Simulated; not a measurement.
# Yb3Rh4Al4, PBE: a self-consistent calculation at fixed positions

Program: an electronic-structure code (development build), plane waves with its own PAW datasets. The cell is a crystal's, with a point defect. It was generated, and needn't be a real material.

## Input

Lengths are in Å, energies in eV and positions fractional. Keys for the starting density, mixing and convergence are left out.

```yaml
crystal:
  lattice:
    - [6.809677, -0.037943, -0.052812]
    - [-0.023155, 4.231089, -0.047731]
    - [-0.061655, -0.091308, 7.713568]
  atoms:
    - { symbol: Yb, position: [0.462609, 0.740611, 0.210558] }
    - { symbol: Yb, position: [0.548765, 0.239375, 0.823552] }
    - { symbol: Yb, position: [0.956124, 0.743188, 0.322055] }
    - { symbol: Rh, position: [0.25367, 0.238869, 0.386379] }
    - { symbol: Rh, position: [0.246262, 0.735682, 0.86431] }
    - { symbol: Rh, position: [0.750812, 0.237312, 0.105487] }
    - { symbol: Rh, position: [0.718009, 0.741953, 0.617873] }
    - { symbol: Al, position: [0.151668, 0.249062, 0.046974] }
    - { symbol: Al, position: [0.368392, 0.747653, 0.552705] }
    - { symbol: Al, position: [0.642269, 0.269166, 0.448606] }
    - { symbol: Al, position: [0.839797, 0.761014, 0.941885] }
kpoints:
  mp_grid: { grid: [3, 4, 3], shift: [0.5, 0.0, 0.5] }
magnetization:
  spin_polarized: false
scf:
  occupations: { method: fermi_dirac }
  lower_state_search: "off"
hamiltonian:
  pseudopotentials: { kind: paw }
  xc: pbe
basis:
  ecutwfc: 420
```

## Result

- Free energy: -69152.2197 eV per cell, -6286.5654 eV per atom (its zero depends on the PAW datasets)
- Energy extrapolated to zero smearing: -69151.9929 eV per cell
- Valence electrons: 152
- k-points at the start of the run: 19
- Spin: not polarised

Electrons near each atom are the smooth valence density's integral over a sphere (radii in Å: Yb 1.40, Rh 1.40, Al 1.40). The spheres may overlap, only waves up to 11 Å⁻¹ are summed, and the values aren't ionic charges.

| Atom | Electrons |
|---|---|
| Yb 1 | 22.18 |
| Yb 2 | 22.24 |
| Yb 3 | 22.11 |
| Rh 4 | 16.32 |
| Rh 5 | 16.20 |
| Rh 6 | 16.45 |
| Rh 7 | 16.42 |
| Al 8 | 2.06 |
| Al 9 | 2.38 |
| Al 10 | 2.29 |
| Al 11 | 2.20 |

Long-wave Fourier components of the smooth valence density, as its integral over the cell times exp(-iG·r), in electrons:

| h k l | d, Å | Re | Im |
|---|---|---|---|
| 0 0 1 | 7.711 | 4.90 | -19.0 |
| 1 0 0 | 6.809 | -24.6 | 7.31 |
| 1 0 -1 | 5.145 | -11.2 | 18.9 |
| 1 0 1 | 5.064 | -20.2 | -15.9 |
| 0 1 0 | 4.230 | -0.64 | 19.3 |
| 0 0 2 | 3.856 | -31.4 | 20.9 |
| 0 1 -1 | 3.746 | -15.0 | -13.6 |
| 0 1 1 | 3.673 | 16.4 | -12.6 |
| 1 -1 0 | 3.611 | -5.47 | -13.9 |
| 1 1 0 | 3.575 | 4.14 | 15.8 |
| 2 0 0 | 3.404 | -2.12 | 2.52 |
| 1 0 -2 | 3.378 | -20.7 | -8.93 |
| 1 0 2 | 3.332 | 48.6 | 11.5 |
| 1 -1 1 | 3.285 | -23.2 | -2.44 |

This state isn't known to be the ground state.
